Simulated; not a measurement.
# Eu2Zn2Re2, r2SCAN: a self-consistent calculation at fixed positions

Program: an electronic-structure code (development build), plane waves with its own PAW datasets. The cell is a known structure type with other elements put in, at an estimated volume. It was generated, and needn't be a real material.

## Input

Lengths are in Å, energies in eV and positions fractional. Keys for the starting density, mixing and convergence are left out.

```yaml
crystal:
  lattice:
    - [4.621716, 0.0, 0.0]
    - [-2.310858, 4.002525, 0.0]
    - [0.0, 0.0, 7.573458]
  atoms:
    - { symbol: Eu, position: [0.0, 0.0, 0.247] }
    - { symbol: Eu, position: [0.0, 0.0, 0.747] }
    - { symbol: Zn, position: [0.3333, 0.6667, 0.0518] }
    - { symbol: Zn, position: [0.6666, 0.3333, 0.5518] }
    - { symbol: Re, position: [0.3333, 0.6667, 0.467] }
    - { symbol: Re, position: [0.6666, 0.3333, 0.967] }
kpoints:
  mp_grid: { grid: [5, 5, 3], shift: [0.0, 0.0, 0.0] }
magnetization:
  spin_polarized: false
scf:
  occupations: { method: cold, width: 0.0472 }
hamiltonian:
  pseudopotentials: { kind: paw }
  xc: r2scan
basis:
  ecutwfc: 500
```

## Result

- Free energy: -45954.3715 eV per cell, -7659.0619 eV per atom (its zero depends on the PAW datasets)
- Energy extrapolated to zero smearing: -45954.3712 eV per cell
- Valence electrons: 88
- k-points at the start of the run: 24
- Spin: not polarised

Electrons near each atom are the smooth valence density's integral over a sphere (radii in Å: Eu 1.40, Zn 1.40, Re 1.40). The spheres may overlap, only waves up to 11 Å⁻¹ are summed, and the values aren't ionic charges.

| Atom | Electrons |
|---|---|
| Eu 1 | 14.69 |
| Eu 2 | 14.69 |
| Zn 3 | 11.30 |
| Zn 4 | 11.30 |
| Re 5 | 13.37 |
| Re 6 | 13.37 |

Long-wave Fourier components of the smooth valence density, as its integral over the cell times exp(-iG·r), in electrons:

| h k l | d, Å | Re | Im |
|---|---|---|---|
| 0 1 0 | 4.003 | 3.46 | 0.00 |
| 1 0 0 | 4.003 | 3.44 | -0.01 |
| 1 -1 0 | 4.003 | 3.44 | -0.01 |
| 0 0 2 | 3.787 | 10.8 | -4.10 |
| 0 1 1 | 3.539 | 8.54 | -1.22 |
| 0 1 -1 | 3.539 | -8.54 | -1.22 |
| 1 0 1 | 3.539 | -8.54 | 1.22 |
| 1 0 -1 | 3.539 | 8.54 | 1.22 |
| 1 -1 1 | 3.539 | 8.54 | -1.22 |
| 1 -1 -1 | 3.539 | -8.54 | -1.22 |
| 0 1 2 | 2.751 | -30.7 | 1.18 |
| 0 1 -2 | 2.751 | -30.7 | -1.18 |
| 1 0 2 | 2.751 | -30.7 | 1.18 |
| 1 0 -2 | 2.751 | -30.7 | -1.19 |

This state isn't known to be the ground state.
